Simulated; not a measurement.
# DyCO2H2, PBE: a self-consistent calculation at fixed positions

Program: an electronic-structure code (development build), plane waves with its own PAW datasets. The system is an isolated atom, molecule or cluster in a periodic box.

## Input

Lengths are in Å, energies in eV and positions fractional. Keys for the starting density, mixing and convergence are left out.

```yaml
crystal:
  lattice:
    - [15.753569, 0.0, 0.0]
    - [0.0, 15.706316, 0.0]
    - [0.0, 0.0, 14.811817]
  atoms:
    - { symbol: Dy, position: [0.541255535, 0.508219546, 0.598000028], spin: 5 }
    - { symbol: C, position: [0.598064171, 0.584649516, 0.467115457] }
    - { symbol: O, position: [0.622031676, 0.620894542, 0.401999972] }
    - { symbol: O, position: [0.415441283, 0.416065642, 0.55225325] }
    - { symbol: H, position: [0.39381018, 0.409417139, 0.492861063] }
    - { symbol: H, position: [0.377968324, 0.379105458, 0.593501168] }
kpoints:
  mp_grid: { grid: [1, 1, 1], shift: [0.0, 0.0, 0.0] }
magnetization:
  spin_polarized: true
scf:
  occupations: { method: fermi_dirac }
hamiltonian:
  pseudopotentials: { kind: paw }
  xc: pbe
basis:
  ecutwfc: 420
```

## Result

- Free energy: -12019.4580 eV per cell, -2003.2430 eV per atom (its zero depends on the PAW datasets)
- Energy extrapolated to zero smearing: -12019.3211 eV per cell
- Valence electrons: 38
- k-points at the start of the run: 1
- Spin: collinear
- Total spin moment of the cell: about 5.7 μB

Electrons near each atom are the smooth valence density's integral over a sphere (radii in Å: Dy 1.40, C 1.06, O 0.95, H 0.66). The spheres may overlap, only waves up to 11 Å⁻¹ are summed, and the values aren't ionic charges. The spin moments are the program's own, from other spheres that don't overlap.

| Atom | Electrons | Spin moment, μB |
|---|---|---|
| Dy 1 | 17.78 | 4.37 |
| C 2 | 4.62 | 0.06 |
| O 3 | 5.91 | 0.07 |
| O 4 | 5.95 | 0.00 |
| H 5 | 1.09 | 0.00 |
| H 6 | 0.89 | 0.00 |

Long-wave Fourier components of the smooth valence density, as its integral over the cell times exp(-iG·r), in electrons:

| h k l | d, Å | Re | Im |
|---|---|---|---|
| 1 0 0 | 15.754 | -32.9 | 7.30 |
| 0 1 0 | 15.706 | -33.8 | 3.09 |
| 0 0 1 | 14.812 | -31.9 | 9.31 |
| 1 1 0 | 11.123 | 23.3 | -8.46 |
| 1 -1 0 | 11.123 | 36.0 | -4.18 |
| 1 0 1 | 10.791 | 28.9 | -15.1 |
| 1 0 -1 | 10.791 | 26.2 | 3.79 |
| 0 1 1 | 10.776 | 31.8 | -12.0 |
| 0 1 -1 | 10.776 | 24.8 | 7.46 |
| 1 1 1 | 8.894 | -22.1 | 17.2 |
| 1 1 -1 | 8.894 | -16.3 | -4.28 |
| 1 -1 1 | 8.894 | -28.2 | 12.0 |
| 1 -1 -1 | 8.894 | -32.4 | -5.26 |
| 2 0 0 | 7.877 | 20.4 | -11.6 |

This state isn't known to be the ground state.
